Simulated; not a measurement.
# AuGa2, r2SCAN: a self-consistent calculation at fixed positions

Program: an electronic-structure code (development build), plane waves with its own PAW datasets. The cell is strained, with displaced atoms. It was generated, and needn't be a real material.

## Input

Lengths are in Å, energies in eV and positions fractional. Keys for the starting density, mixing and convergence are left out.

```yaml
crystal:
  lattice:
    - [0.121984, 3.001429, 2.924388]
    - [3.150586, -0.004054, 3.050426]
    - [3.184415, 3.161295, -0.037882]
  atoms:
    - { symbol: Au, position: [0.939551, 0.04783, 0.020733] }
    - { symbol: Ga, position: [0.300749, 0.257193, 0.209768] }
    - { symbol: Ga, position: [0.790401, 0.748361, 0.754776] }
kpoints:
  mp_grid: { grid: [5, 5, 5], shift: [0.5, 0.5, 0.5] }
magnetization:
  spin_polarized: false
scf:
  occupations: { method: cold, width: 0.1754 }
  lower_state_search: "off"
hamiltonian:
  pseudopotentials: { kind: paw }
  xc: r2scan
basis:
  ecutwfc: 500
```

## Result

- Free energy: -20743.7581 eV per cell, -6914.5860 eV per atom (its zero depends on the PAW datasets)
- Energy extrapolated to zero smearing: -20743.7590 eV per cell
- Valence electrons: 45
- k-points at the start of the run: 63
- Spin: not polarised

Electrons near each atom are the smooth valence density's integral over a sphere (radii in Å: Au 1.40, Ga 1.40). The spheres may overlap, only waves up to 11 Å⁻¹ are summed, and the values aren't ionic charges.

| Atom | Electrons |
|---|---|
| Au 1 | 18.22 |
| Ga 2 | 12.35 |
| Ga 3 | 12.03 |

Long-wave Fourier components of the smooth valence density, as the integral over the cell of the density times exp(-iG·r), in electrons:

| h k l | d, Å | Re | Im |
|---|---|---|---|
| 0 0 1 | 3.625 | 16.2 | -1.46 |
| 0 1 0 | 3.576 | 12.2 | -3.98 |
| 1 1 1 | 3.564 | 11.8 | -0.36 |
| 1 0 0 | 3.382 | 11.4 | 5.03 |
| 0 1 1 | 3.102 | -7.31 | -6.78 |
| 1 0 1 | 3.077 | -6.38 | 6.16 |
| 1 1 0 | 3.002 | -5.58 | 6.36 |
| 1 1 2 | 2.243 | 22.9 | -2.68 |
| 0 1 -1 | 2.210 | 22.7 | -3.29 |
| 1 2 1 | 2.192 | 22.0 | -5.85 |
| 1 -1 0 | 2.131 | 20.0 | 1.00 |
| 1 0 -1 | 2.125 | 19.9 | -1.78 |
| 2 1 1 | 2.092 | 19.8 | -4.16 |
| 1 0 2 | 1.903 | 3.01 | 1.04 |

This state isn't known to be the ground state.
